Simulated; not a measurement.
# Ba2Ge12, PBE: a self-consistent calculation at fixed positions

Program: an electronic-structure code (development build), plane waves with its own PAW datasets. The cell is disordered. It was generated, and needn't be a real material.

## Input

Lengths are in Å, energies in eV and positions fractional. Keys for the starting density, mixing and convergence are left out.

```yaml
crystal:
  lattice:
    - [7.820709, -0.542929, 0.48542]
    - [-0.419855, 7.223649, 0.452041]
    - [0.512747, -1.093611, 5.787546]
  atoms:
    - { symbol: Ba, position: [0.620564, 0.232425, 0.648807] }
    - { symbol: Ba, position: [0.773766, 0.741941, 0.54317] }
    - { symbol: Ge, position: [0.487732, 0.487877, 0.127088] }
    - { symbol: Ge, position: [0.571066, 0.912788, 0.187796] }
    - { symbol: Ge, position: [0.382093, 0.759587, 0.863641] }
    - { symbol: Ge, position: [0.195904, 0.820023, 0.51272] }
    - { symbol: Ge, position: [0.90476, 0.060673, 0.949659] }
    - { symbol: Ge, position: [0.001133, 0.127089, 0.389741] }
    - { symbol: Ge, position: [0.204182, 0.243268, 0.707126] }
    - { symbol: Ge, position: [0.079461, 0.823059, 0.114359] }
    - { symbol: Ge, position: [0.149851, 0.459736, 0.282734] }
    - { symbol: Ge, position: [0.049997, 0.552824, 0.773594] }
    - { symbol: Ge, position: [0.341519, 0.124381, 0.096864] }
    - { symbol: Ge, position: [0.813264, 0.403597, 0.093791] }
kpoints:
  mp_grid: { grid: [3, 3, 3], shift: [0.0, 0.0, 0.0] }
magnetization:
  spin_polarized: false
scf:
  occupations: { method: fermi_dirac }
  lower_state_search: "off"
hamiltonian:
  pseudopotentials: { kind: paw }
  xc: pbe
basis:
  ecutwfc: 420
```

## Result

- Free energy: -63437.2203 eV per cell, -4531.2300 eV per atom (its zero depends on the PAW datasets)
- Energy extrapolated to zero smearing: -63437.0981 eV per cell
- Valence electrons: 188
- k-points at the start of the run: 14
- Spin: not polarised

Electrons near each atom are the smooth valence density's integral over a sphere (radii in Å: Ba 1.40, Ge 1.40). The spheres may overlap, only waves up to 11 Å⁻¹ are summed, and the values aren't ionic charges.

| Atom | Electrons |
|---|---|
| Ba 1 | 7.42 |
| Ba 2 | 7.46 |
| Ge 3 | 12.80 |
| Ge 4 | 12.77 |
| Ge 5 | 12.77 |
| Ge 6 | 12.76 |
| Ge 7 | 12.78 |
| Ge 8 | 12.89 |
| Ge 9 | 12.76 |
| Ge 10 | 12.98 |
| Ge 11 | 12.76 |
| Ge 12 | 12.89 |
| Ge 13 | 12.76 |
| Ge 14 | 12.81 |

Long-wave Fourier components of the smooth valence density, as its integral over the cell times exp(-iG·r), in electrons:

| h k l | d, Å | Re | Im |
|---|---|---|---|
| 1 0 0 | 7.712 | 22.2 | -27.7 |
| 0 1 0 | 7.151 | 6.02 | -0.49 |
| 0 0 1 | 5.800 | 26.2 | -16.5 |
| 1 -1 0 | 5.540 | -8.16 | 6.62 |
| 1 0 1 | 5.000 | -8.75 | 12.2 |
| 1 1 0 | 4.990 | 7.25 | -6.58 |
| 0 1 -1 | 4.771 | 0.54 | 2.17 |
| 1 -1 1 | 4.453 | -5.26 | -9.65 |
| 1 0 -1 | 4.341 | -19.8 | 0.54 |
| 0 1 1 | 4.278 | -4.02 | -4.62 |
| 2 0 0 | 3.856 | 10.8 | -10.2 |
| 1 1 1 | 3.815 | 5.52 | -7.19 |
| 1 1 -1 | 3.751 | 9.09 | -0.34 |
| 1 -1 -1 | 3.671 | -3.39 | 2.75 |

This state isn't known to be the ground state.
